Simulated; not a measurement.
# I2Pt2, a composed functional: a self-consistent calculation at fixed positions

Program: an electronic-structure code (development build), plane waves with its own PAW datasets. The cell is a known structure type with other elements put in, then strained and with its atoms displaced. It was generated, and needn't be a real material.

## Input

Lengths are in Å, energies in eV and positions fractional. Keys for the starting density, mixing and convergence are left out.

```yaml
crystal:
  lattice:
    - [4.337668, 0.00023, -2.5e-05]
    - [0.00023, 4.337592, -5.0e-06]
    - [-3.3e-05, -6.0e-06, 5.682651]
  atoms:
    - { symbol: I, position: [0.486673, 0.010138, 0.279001] }
    - { symbol: I, position: [0.976189, 0.515692, 0.70959] }
    - { symbol: Pt, position: [0.999427, 0.004558, 0.008725] }
    - { symbol: Pt, position: [0.500638, 0.519269, 0.048945] }
kpoints:
  mp_grid: { grid: [4, 4, 3], shift: [0.0, 0.0, 0.0] }
magnetization:
  spin_polarized: false
scf:
  occupations: { method: tetrahedron }
  lower_state_search: "off"
hamiltonian:
  pseudopotentials: { kind: paw }
  xc:
    exchange: { pbe: { weight: 1.0, kappa: 0.459, mu: 0.1988 } }
    correlation: pbe
basis:
  ecutwfc: 420
```

## Result

- Free energy: -39914.3092 eV per cell, -9978.5773 eV per atom (its zero depends on the PAW datasets)
- Valence electrons: 70
- k-points at the start of the run: 26
- Spin: not polarised

Electrons near each atom are the smooth valence density's integral over a sphere (radii in Å: I 1.40, Pt 1.40). The spheres may overlap, only waves up to 11 Å⁻¹ are summed, and the values aren't ionic charges.

| Atom | Electrons |
|---|---|
| I 1 | 15.22 |
| I 2 | 15.06 |
| Pt 3 | 16.95 |
| Pt 4 | 17.02 |

Long-wave Fourier components of the smooth valence density, as its integral over the cell times exp(-iG·r), in electrons:

| h k l | d, Å | Re | Im |
|---|---|---|---|
| 0 0 1 | 5.683 | 24.0 | -5.73 |
| 1 0 0 | 4.338 | -0.01 | 0.95 |
| 0 1 0 | 4.338 | 0.01 | 1.76 |
| 1 0 -1 | 3.448 | 2.31 | -24.8 |
| 1 0 1 | 3.448 | -2.69 | 24.4 |
| 0 1 -1 | 3.448 | 2.75 | 19.6 |
| 0 1 1 | 3.448 | 0.09 | -17.7 |
| 1 1 0 | 3.067 | 1.63 | -2.40 |
| 1 -1 0 | 3.067 | 2.05 | -2.37 |
| 0 0 2 | 2.841 | 1.26 | -8.45 |
| 1 1 -1 | 2.699 | 23.0 | 2.10 |
| 1 1 1 | 2.699 | 22.8 | -4.63 |
| 1 -1 -1 | 2.699 | 21.6 | 5.42 |
| 1 -1 1 | 2.699 | 24.0 | -0.99 |

This state isn't known to be the ground state.
